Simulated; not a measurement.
# S2Si2Yb2I4Cu4, PBE: a self-consistent calculation at fixed positions

Program: an electronic-structure code (development build), plane waves with its own PAW datasets. The cell is a stack of two films. It was generated, and needn't be a real material.

## Input

Lengths are in Å, energies in eV and positions fractional. Keys for the starting density, mixing and convergence are left out.

```yaml
crystal:
  lattice:
    - [7.765197, 0.040867, -0.010006]
    - [0.021475, 4.084263, -0.018669]
    - [-0.015756, -0.055946, 12.175657]
  atoms:
    - { symbol: S, position: [0.503547, 0.916026, 0.226476] }
    - { symbol: S, position: [0.492178, 0.402372, 0.086757] }
    - { symbol: Si, position: [0.130791, 0.378985, 0.244061] }
    - { symbol: Si, position: [0.856839, 0.889726, 0.06829] }
    - { symbol: Yb, position: [0.793544, 0.385279, 0.219412] }
    - { symbol: Yb, position: [0.221795, 0.894778, 0.084659] }
    - { symbol: I, position: [0.102217, 0.282269, 0.538118] }
    - { symbol: I, position: [0.107549, 0.824721, 0.841054] }
    - { symbol: I, position: [0.626577, 0.804885, 0.441831] }
    - { symbol: I, position: [0.620644, 0.299513, 0.733278] }
    - { symbol: Cu, position: [0.496006, 0.305863, 0.532116] }
    - { symbol: Cu, position: [0.479518, 0.80698, 0.837611] }
    - { symbol: Cu, position: [0.977922, 0.825771, 0.438219] }
    - { symbol: Cu, position: [0.993984, 0.314607, 0.763192] }
kpoints:
  mp_grid: { grid: [3, 5, 2], shift: [0.5, 0.5, 0.0] }
magnetization:
  spin_polarized: false
scf:
  occupations: { method: fermi_dirac, width: 0.0207 }
  lower_state_search: "off"
hamiltonian:
  pseudopotentials: { kind: paw }
  xc: pbe
basis:
  ecutwfc: 420
```

## Result

- Free energy: -87215.7658 eV per cell, -6229.6976 eV per atom (its zero depends on the PAW datasets)
- Energy extrapolated to zero smearing: -87215.7597 eV per cell
- Valence electrons: 212
- k-points at the start of the run: 16
- Spin: not polarised

Electrons near each atom are the smooth valence density's integral over a sphere (radii in Å: S 1.32, Si 1.40, Yb 1.40, I 1.40, Cu 1.40). The spheres may overlap, only waves up to 11 Å⁻¹ are summed, and the values aren't ionic charges.

| Atom | Electrons |
|---|---|
| S 1 | 5.16 |
| S 2 | 5.12 |
| Si 3 | 2.95 |
| Si 4 | 2.93 |
| Yb 5 | 22.10 |
| Yb 6 | 22.07 |
| I 7 | 15.11 |
| I 8 | 15.20 |
| I 9 | 15.17 |
| I 10 | 15.13 |
| Cu 11 | 18.41 |
| Cu 12 | 18.18 |
| Cu 13 | 18.37 |
| Cu 14 | 18.53 |

Long-wave Fourier components of the smooth valence density, as its integral over the cell times exp(-iG·r), in electrons:

| h k l | d, Å | Re | Im |
|---|---|---|---|
| 0 0 1 | 12.175 | -14.5 | 10.6 |
| 1 0 0 | 7.765 | 6.02 | 2.72 |
| 1 0 -1 | 6.554 | -14.2 | -17.8 |
| 1 0 1 | 6.539 | 14.3 | -27.8 |
| 0 0 2 | 6.088 | -5.97 | 2.23 |
| 1 0 -2 | 4.797 | 2.65 | -33.8 |
| 1 0 2 | 4.785 | -16.1 | -23.4 |
| 0 1 0 | 4.084 | 5.64 | -3.09 |
| 0 0 3 | 4.058 | -76.0 | -36.4 |
| 0 1 -1 | 3.883 | -1.32 | 24.1 |
| 2 0 0 | 3.882 | 43.0 | -34.0 |
| 0 1 1 | 3.861 | 25.2 | 21.9 |
| 2 0 -1 | 3.702 | -58.4 | -36.1 |
| 2 0 1 | 3.696 | -14.5 | 61.2 |

This state isn't known to be the ground state.
